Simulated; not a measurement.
# S8Mo6Yb, PBE: a self-consistent calculation at fixed positions

Program: an electronic-structure code (development build), plane waves with its own PAW datasets. The cell is strained, with displaced atoms. It was generated, and needn't be a real material.

## Input

Lengths are in Å, energies in eV and positions fractional. Keys for the starting density, mixing and convergence are left out.

```yaml
crystal:
  lattice:
    - [6.310995, 0.115494, -0.110613]
    - [0.184433, 6.302588, 0.024247]
    - [-0.040406, 0.094815, 6.452977]
  atoms:
    - { symbol: S, position: [0.242171, 0.237925, 0.240844] }
    - { symbol: S, position: [0.761158, 0.755511, 0.76348] }
    - { symbol: S, position: [0.37601, 0.126168, 0.749226] }
    - { symbol: S, position: [0.742333, 0.365378, 0.121825] }
    - { symbol: S, position: [0.125564, 0.757242, 0.378089] }
    - { symbol: S, position: [0.625478, 0.875012, 0.254777] }
    - { symbol: S, position: [0.247086, 0.62658, 0.863484] }
    - { symbol: S, position: [0.866085, 0.256467, 0.628617] }
    - { symbol: Mo, position: [0.225375, 0.424928, 0.561122] }
    - { symbol: Mo, position: [0.562222, 0.228589, 0.412226] }
    - { symbol: Mo, position: [0.417003, 0.562709, 0.226152] }
    - { symbol: Mo, position: [0.781658, 0.58633, 0.4363] }
    - { symbol: Mo, position: [0.444276, 0.776529, 0.58862] }
    - { symbol: Mo, position: [0.590659, 0.43672, 0.773819] }
    - { symbol: Yb, position: [0.994886, 0.000246, 0.997298] }
kpoints:
  mp_grid: { grid: [3, 3, 3], shift: [0.0, 0.0, 0.0] }
magnetization:
  spin_polarized: false
scf:
  occupations: { method: fermi_dirac }
  lower_state_search: "off"
hamiltonian:
  pseudopotentials: { kind: paw }
  xc: pbe
basis:
  ecutwfc: 420
```

## Result

- Free energy: -50759.9823 eV per cell, -3383.9988 eV per atom (its zero depends on the PAW datasets)
- Energy extrapolated to zero smearing: -50759.8078 eV per cell
- Valence electrons: 156
- k-points at the start of the run: 14
- Spin: not polarised

Electrons near each atom are the smooth valence density's integral over a sphere (radii in Å: S 1.32, Mo 1.40, Yb 1.40). The spheres may overlap, only waves up to 11 Å⁻¹ are summed, and the values aren't ionic charges.

| Atom | Electrons |
|---|---|
| S 1 | 5.70 |
| S 2 | 5.76 |
| S 3 | 5.60 |
| S 4 | 5.64 |
| S 5 | 5.65 |
| S 6 | 5.65 |
| S 7 | 5.63 |
| S 8 | 5.74 |
| Mo 9 | 13.20 |
| Mo 10 | 13.27 |
| Mo 11 | 13.15 |
| Mo 12 | 13.18 |
| Mo 13 | 13.24 |
| Mo 14 | 13.29 |
| Yb 15 | 22.00 |

Long-wave Fourier components of the smooth valence density, as the integral over the cell of the density times exp(-iG·r), in electrons:

| h k l | d, Å | Re | Im |
|---|---|---|---|
| 0 0 1 | 6.451 | -17.5 | 0.70 |
| 1 0 0 | 6.304 | -17.1 | 1.75 |
| 0 1 0 | 6.297 | -17.4 | 0.42 |
| 1 1 0 | 4.566 | 27.6 | 0.98 |
| 1 0 -1 | 4.565 | 26.2 | 0.30 |
| 0 1 1 | 4.551 | 27.3 | -1.14 |
| 0 1 -1 | 4.463 | 27.2 | -0.72 |
| 1 0 1 | 4.455 | 26.6 | 1.27 |
| 1 -1 0 | 4.352 | 24.7 | -0.24 |
| 1 1 -1 | 3.733 | 21.8 | -0.33 |
| 1 1 1 | 3.721 | 33.6 | 0.29 |
| 1 -1 -1 | 3.660 | 22.6 | 1.15 |
| 1 -1 1 | 3.558 | 21.8 | -0.24 |
| 0 0 2 | 3.225 | 8.32 | 1.01 |

This state isn't known to be the ground state.
